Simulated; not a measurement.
# Bi2Sc2O6, PBE: a self-consistent calculation at fixed positions

Program: an electronic-structure code (development build), plane waves with its own PAW datasets. The cell is a known structure type with other elements put in, then strained and with its atoms displaced. It was generated, and needn't be a real material.

## Input

Lengths are in Å, energies in eV and positions fractional. Keys for the starting density, mixing and convergence are left out.

```yaml
crystal:
  lattice:
    - [2.712163, 4.708031, 0.089946]
    - [-2.634688, 4.663301, 0.084627]
    - [-0.020584, -3.024483, 5.233146]
  atoms:
    - { symbol: Bi, position: [0.353994, 0.329818, 0.007637] }
    - { symbol: Bi, position: [0.627156, 0.682491, 0.979555] }
    - { symbol: Sc, position: [0.15949, 0.150056, 0.429795] }
    - { symbol: Sc, position: [0.850713, 0.857897, 0.571337] }
    - { symbol: O, position: [0.297209, 0.556595, 0.790687] }
    - { symbol: O, position: [0.939037, 0.235513, 0.769985] }
    - { symbol: O, position: [0.544444, 0.931641, 0.764744] }
    - { symbol: O, position: [0.699783, 0.416256, 0.189896] }
    - { symbol: O, position: [0.0521, 0.674588, 0.225905] }
    - { symbol: O, position: [0.427818, 0.072312, 0.21544] }
kpoints:
  mp_grid: { grid: [4, 4, 4], shift: [0.5, 0.5, 0.5] }
magnetization:
  spin_polarized: false
scf:
  occupations: { method: fermi_dirac }
  lower_state_search: "off"
hamiltonian:
  pseudopotentials: { kind: paw }
  xc: pbe
basis:
  ecutwfc: 420
```

## Result

- Free energy: -32465.4292 eV per cell, -3246.5429 eV per atom (its zero depends on the PAW datasets)
- Energy extrapolated to zero smearing: -32465.3688 eV per cell
- Valence electrons: 88
- k-points at the start of the run: 32
- Spin: not polarised

Electrons near each atom are the smooth valence density's integral over a sphere (radii in Å: Bi 1.40, Sc 1.40, O 0.95). The spheres may overlap, only waves up to 11 Å⁻¹ are summed, and the values aren't ionic charges.

| Atom | Electrons |
|---|---|
| Bi 1 | 13.75 |
| Bi 2 | 13.62 |
| Sc 3 | 9.52 |
| Sc 4 | 9.67 |
| O 5 | 5.87 |
| O 6 | 5.67 |
| O 7 | 5.84 |
| O 8 | 5.84 |
| O 9 | 5.70 |
| O 10 | 5.84 |

Long-wave Fourier components of the smooth valence density, as its integral over the cell times exp(-iG·r), in electrons:

| h k l | d, Å | Re | Im |
|---|---|---|---|
| 0 0 1 | 5.289 | 14.1 | 1.36 |
| 1 0 0 | 4.510 | -7.92 | -1.71 |
| 0 1 0 | 4.447 | -1.65 | -1.42 |
| 1 1 -1 | 4.446 | -1.35 | -3.15 |
| 1 1 0 | 4.100 | -14.4 | 0.49 |
| 1 0 -1 | 3.994 | -17.3 | 0.50 |
| 0 1 -1 | 3.957 | -13.4 | -2.58 |
| 1 0 1 | 3.055 | -21.5 | -0.97 |
| 0 1 1 | 3.033 | -20.2 | 1.80 |
| 1 1 -2 | 2.972 | -16.6 | -0.36 |
| 2 1 -1 | 2.716 | 12.0 | -2.95 |
| 1 2 -1 | 2.677 | 13.9 | -2.91 |
| 1 1 1 | 2.674 | -2.48 | 1.77 |
| 1 -1 0 | 2.673 | 13.7 | 1.83 |

This state isn't known to be the ground state.
